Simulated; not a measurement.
# In2RuSc4, PBE: a self-consistent calculation at fixed positions

Program: an electronic-structure code (development build), plane waves with its own PAW datasets. The cell is a crystal's, with a point defect. It was generated, and needn't be a real material.

## Input

Lengths are in Å, energies in eV and positions fractional. Keys for the starting density, mixing and convergence are left out.

```yaml
crystal:
  lattice:
    - [6.69947, -0.000504, 0.04518]
    - [-0.000252, 3.358393, 0.045802]
    - [0.048236, 0.097801, 6.987402]
  atoms:
    - { symbol: In, position: [0.952223, 0.986518, 0.482859] }
    - { symbol: In, position: [0.503525, 0.962136, 0.463965] }
    - { symbol: Ru, position: [0.480845, 0.890623, 0.020316] }
    - { symbol: Sc, position: [0.198801, 0.505926, 0.227467] }
    - { symbol: Sc, position: [0.799656, 0.527061, 0.195156] }
    - { symbol: Sc, position: [0.232468, 0.529656, 0.794853] }
    - { symbol: Sc, position: [0.751639, 0.545837, 0.756401] }
kpoints:
  mp_grid: { grid: [3, 5, 3], shift: [0.5, 0.0, 0.0] }
magnetization:
  spin_polarized: false
scf:
  occupations: { method: fermi_dirac }
  lower_state_search: "off"
hamiltonian:
  pseudopotentials: { kind: paw }
  xc: pbe
basis:
  ecutwfc: 420
```

## Result

- Free energy: -25618.4686 eV per cell, -3659.7812 eV per atom (its zero depends on the PAW datasets)
- Energy extrapolated to zero smearing: -25618.3697 eV per cell
- Valence electrons: 86
- k-points at the start of the run: 23
- Spin: not polarised

Electrons near each atom are the smooth valence density's integral over a sphere (radii in Å: In 1.40, Ru 1.40, Sc 1.40). The spheres may overlap, only waves up to 11 Å⁻¹ are summed, and the values aren't ionic charges.

| Atom | Electrons |
|---|---|
| In 1 | 11.78 |
| In 2 | 11.52 |
| Ru 3 | 15.00 |
| Sc 4 | 9.63 |
| Sc 5 | 9.64 |
| Sc 6 | 9.47 |
| Sc 7 | 9.53 |

Long-wave Fourier components of the smooth valence density, as its integral over the cell times exp(-iG·r), in electrons:

| h k l | d, Å | Re | Im |
|---|---|---|---|
| 0 0 1 | 6.985 | -0.59 | -5.44 |
| 1 0 0 | 6.699 | -7.67 | 2.01 |
| 1 0 1 | 4.868 | -11.8 | -6.58 |
| 1 0 -1 | 4.802 | -10.5 | -3.96 |
| 0 0 2 | 3.493 | 1.37 | 0.68 |
| 0 1 0 | 3.357 | -2.43 | 14.2 |
| 2 0 0 | 3.349 | 0.93 | 5.48 |
| 1 0 2 | 3.114 | -9.18 | 0.61 |
| 1 0 -2 | 3.080 | -17.6 | 2.07 |
| 0 1 1 | 3.059 | -12.8 | 1.33 |
| 2 0 1 | 3.036 | -7.16 | -7.32 |
| 2 0 -1 | 3.004 | -10.3 | 4.57 |
| 1 -1 0 | 3.002 | -11.1 | 8.45 |
| 1 1 0 | 3.001 | -12.9 | -5.11 |

This state isn't known to be the ground state.
